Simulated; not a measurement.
# Hf3MgN, HSE06: a self-consistent calculation at fixed positions

Program: an electronic-structure code (development build), plane waves with its own PAW datasets. The cell is a known structure type with other elements put in, then strained and with its atoms displaced. It was generated, and needn't be a real material.

## Input

Lengths are in Å, energies in eV and positions fractional. Keys for the starting density, mixing and convergence are left out.

```yaml
crystal:
  lattice:
    - [4.365288, 0.031221, 0.113252]
    - [0.031221, 4.380655, -0.101262]
    - [0.113252, -0.101262, 4.48946]
  atoms:
    - { symbol: Hf, position: [0.047433, 0.48798, 0.500849] }
    - { symbol: Hf, position: [0.512012, 0.987568, 0.517257] }
    - { symbol: Hf, position: [0.51462, 0.565627, 0.940117] }
    - { symbol: Mg, position: [0.987204, 0.996262, 0.010855] }
    - { symbol: "N", position: [0.520665, 0.476995, 0.463273] }
kpoints:
  mp_grid: { grid: [3, 3, 3], shift: [0, 0, 0] }
magnetization:
  spin_polarized: false
scf:
  occupations: { method: gaussian, width: 0.0103 }
hamiltonian:
  pseudopotentials: { kind: paw }
  xc: hse06
basis:
  ecutwfc: 420
```

## Result

The hybrid ran on the mesh above. Its free energy and density were then corrected to a 4×4×4 mesh, by adding the change that a PBE run showed between the two meshes.

- Free energy: -49474.4720 eV per cell, -9894.8944 eV per atom (its zero depends on the PAW datasets)
- Valence electrons: 93
- k-points at the start of the run: 14
- Spin: not polarised

Electrons near each atom are the smooth valence density's integral over a sphere (radii in Å: Hf 1.40, Mg 1.40, N 1.02). The spheres may overlap, only waves up to 11 Å⁻¹ are summed, and the values aren't ionic charges.

| Atom | Electrons |
|---|---|
| Hf 1 | 24.23 |
| Hf 2 | 24.26 |
| Hf 3 | 24.21 |
| Mg 4 | 9.23 |
| N 5 | 5.13 |

Long-wave Fourier components of the smooth valence density, as its integral over the cell times exp(-iG·r), in electrons:

| h k l | d, Å | Re | Im |
|---|---|---|---|
| 0 0 1 | 4.481 | -18.4 | 8.82 |
| 0 1 0 | 4.377 | -15.1 | 8.21 |
| 1 0 0 | 4.361 | -17.7 | -1.49 |
| 1 0 1 | 3.209 | -5.93 | -2.52 |
| 0 1 -1 | 3.206 | -1.56 | 11.3 |
| 1 1 0 | 3.114 | -8.86 | -3.87 |
| 1 -1 0 | 3.065 | -6.54 | 14.1 |
| 0 1 1 | 3.061 | -7.25 | 3.36 |
| 1 0 -1 | 3.048 | -4.55 | 13.4 |
| 1 -1 1 | 2.615 | 45.3 | 0.25 |
| 1 1 1 | 2.562 | 49.4 | -7.59 |
| 1 1 -1 | 2.553 | 43.7 | -11.7 |
| 1 -1 -1 | 2.453 | 47.5 | -4.70 |
| 0 0 2 | 2.241 | 45.5 | 6.57 |

This state isn't known to be the ground state.
